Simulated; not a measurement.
# LaPd2AuTe2, a composed functional: a self-consistent calculation at fixed positions

Program: an electronic-structure code (development build), plane waves with its own PAW datasets. The cell is a stack of two films. It was generated, and needn't be a real material.

## Input

Lengths are in Å, energies in eV and positions fractional. Keys for the starting density, mixing and convergence are left out.

```yaml
crystal:
  lattice:
    - [5.843472, -0.088348, -0.037344]
    - [1.243832, 3.968713, -0.031046]
    - [-0.047524, -0.044991, 8.1956]
  atoms:
    - { symbol: La, position: [0.870837, 0.873754, 0.213914] }
    - { symbol: Pd, position: [0.447547, 0.637062, 0.354196] }
    - { symbol: Pd, position: [0.267726, 0.233398, 0.100026] }
    - { symbol: Au, position: [0.995636, 0.284165, 0.711292] }
    - { symbol: Te, position: [0.752379, 0.923278, 0.737545] }
    - { symbol: Te, position: [0.305919, 0.536418, 0.714401] }
kpoints:
  mp_grid: { grid: [3, 5, 3], shift: [0.0, 0.5, 0.0] }
magnetization:
  spin_polarized: false
scf:
  occupations: { method: fermi_dirac }
  lower_state_search: "off"
hamiltonian:
  pseudopotentials: { kind: paw }
  xc:
    exchange: { pbe: { weight: 1.0, kappa: 0.998, mu: 0.1263 } }
    correlation: pbesol
basis:
  ecutwfc: 420
```

## Result

- Free energy: -46808.1872 eV per cell, -7801.3645 eV per atom (its zero depends on the PAW datasets)
- Energy extrapolated to zero smearing: -46808.1253 eV per cell
- Valence electrons: 98
- k-points at the start of the run: 23
- Spin: not polarised

Electrons near each atom are the smooth valence density's integral over a sphere (radii in Å: La 1.40, Pd 1.40, Au 1.40, Te 1.40). The spheres may overlap, only waves up to 11 Å⁻¹ are summed, and the values aren't ionic charges.

| Atom | Electrons |
|---|---|
| La 1 | 8.04 |
| Pd 2 | 16.98 |
| Pd 3 | 16.99 |
| Au 4 | 18.28 |
| Te 5 | 14.29 |
| Te 6 | 14.21 |

Long-wave Fourier components of the smooth valence density, as its integral over the cell times exp(-iG·r), in electrons:

| h k l | d, Å | Re | Im |
|---|---|---|---|
| 0 0 1 | 8.195 | -3.20 | 13.7 |
| 1 0 0 | 5.602 | 0.45 | -14.0 |
| 1 0 -1 | 4.643 | 14.9 | -25.0 |
| 1 0 1 | 4.607 | -3.73 | 12.1 |
| 0 0 2 | 4.097 | -39.6 | -16.1 |
| 0 1 0 | 3.987 | -7.65 | -5.17 |
| 1 1 0 | 3.799 | -3.59 | 4.23 |
| 0 1 -1 | 3.601 | 0.25 | -12.6 |
| 0 1 1 | 3.569 | 18.4 | -14.4 |
| 1 1 -1 | 3.469 | -11.6 | 8.07 |
| 1 1 1 | 3.425 | -23.1 | 3.03 |
| 1 0 -2 | 3.321 | 0.54 | 8.56 |
| 1 0 2 | 3.294 | -17.2 | -23.5 |
| 1 -1 0 | 2.884 | 21.6 | 36.1 |

This state isn't known to be the ground state.
